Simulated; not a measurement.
# Ni4ZrCo, PBE: a self-consistent calculation at fixed positions

Program: an electronic-structure code (development build), plane waves with its own PAW datasets. The cell is a known structure type with other elements put in, then strained and with its atoms displaced. It was generated, and needn't be a real material.

## Input

Lengths are in Å, energies in eV and positions fractional. Keys for the starting density, mixing and convergence are left out.

```yaml
crystal:
  lattice:
    - [0.174993, 3.259576, 3.30698]
    - [3.30581, 0.021862, 3.460111]
    - [3.263735, 3.370633, 0.063937]
  atoms:
    - { symbol: Ni, position: [0.641617, 0.626984, 0.615283] }
    - { symbol: Ni, position: [0.085567, 0.636787, 0.63533] }
    - { symbol: Ni, position: [0.639325, 0.613319, 0.118433] }
    - { symbol: Ni, position: [0.61739, 0.10469, 0.632426] }
    - { symbol: Zr, position: [0.010283, 0.990883, 0.01009] }
    - { symbol: Co, position: [0.208753, 0.260869, 0.26802] }
kpoints:
  mp_grid: { grid: [5, 5, 5], shift: [0.5, 0.5, 0.5] }
magnetization:
  spin_polarized: false
scf:
  occupations: { method: fermi_dirac }
  lower_state_search: "off"
hamiltonian:
  pseudopotentials: { kind: paw }
  xc: pbe
basis:
  ecutwfc: 420
```

## Result

- Free energy: -32669.0095 eV per cell, -5444.8349 eV per atom (its zero depends on the PAW datasets)
- Energy extrapolated to zero smearing: -32668.8417 eV per cell
- Valence electrons: 101
- k-points at the start of the run: 63
- Spin: not polarised

Electrons near each atom are the smooth valence density's integral over a sphere (radii in Å: Ni 1.38, Zr 1.40, Co 1.39). The spheres may overlap, only waves up to 11 Å⁻¹ are summed, and the values aren't ionic charges.

| Atom | Electrons |
|---|---|
| Ni 1 | 18.31 |
| Ni 2 | 18.53 |
| Ni 3 | 18.32 |
| Ni 4 | 18.30 |
| Zr 5 | 10.30 |
| Co 6 | 16.65 |

Long-wave Fourier components of the smooth valence density, as its integral over the cell times exp(-iG·r), in electrons:

| h k l | d, Å | Re | Im |
|---|---|---|---|
| 1 1 1 | 3.892 | -11.3 | -11.1 |
| 0 1 0 | 3.852 | -13.2 | 9.24 |
| 0 0 1 | 3.788 | -14.2 | 7.75 |
| 1 0 0 | 3.620 | -6.24 | 11.4 |
| 1 1 0 | 3.345 | -13.3 | -2.92 |
| 1 0 1 | 3.301 | -9.05 | -3.03 |
| 0 1 1 | 3.190 | -10.5 | 2.33 |
| 1 2 1 | 2.390 | 15.6 | -0.60 |
| 0 1 -1 | 2.384 | 15.3 | -2.44 |
| 1 1 2 | 2.344 | 14.9 | -0.30 |
| 2 1 1 | 2.316 | 14.9 | 2.08 |
| 1 -1 0 | 2.247 | 14.2 | -2.71 |
| 1 0 -1 | 2.235 | 14.0 | 0.99 |
| 1 2 0 | 2.053 | 15.8 | 25.5 |

This state isn't known to be the ground state.
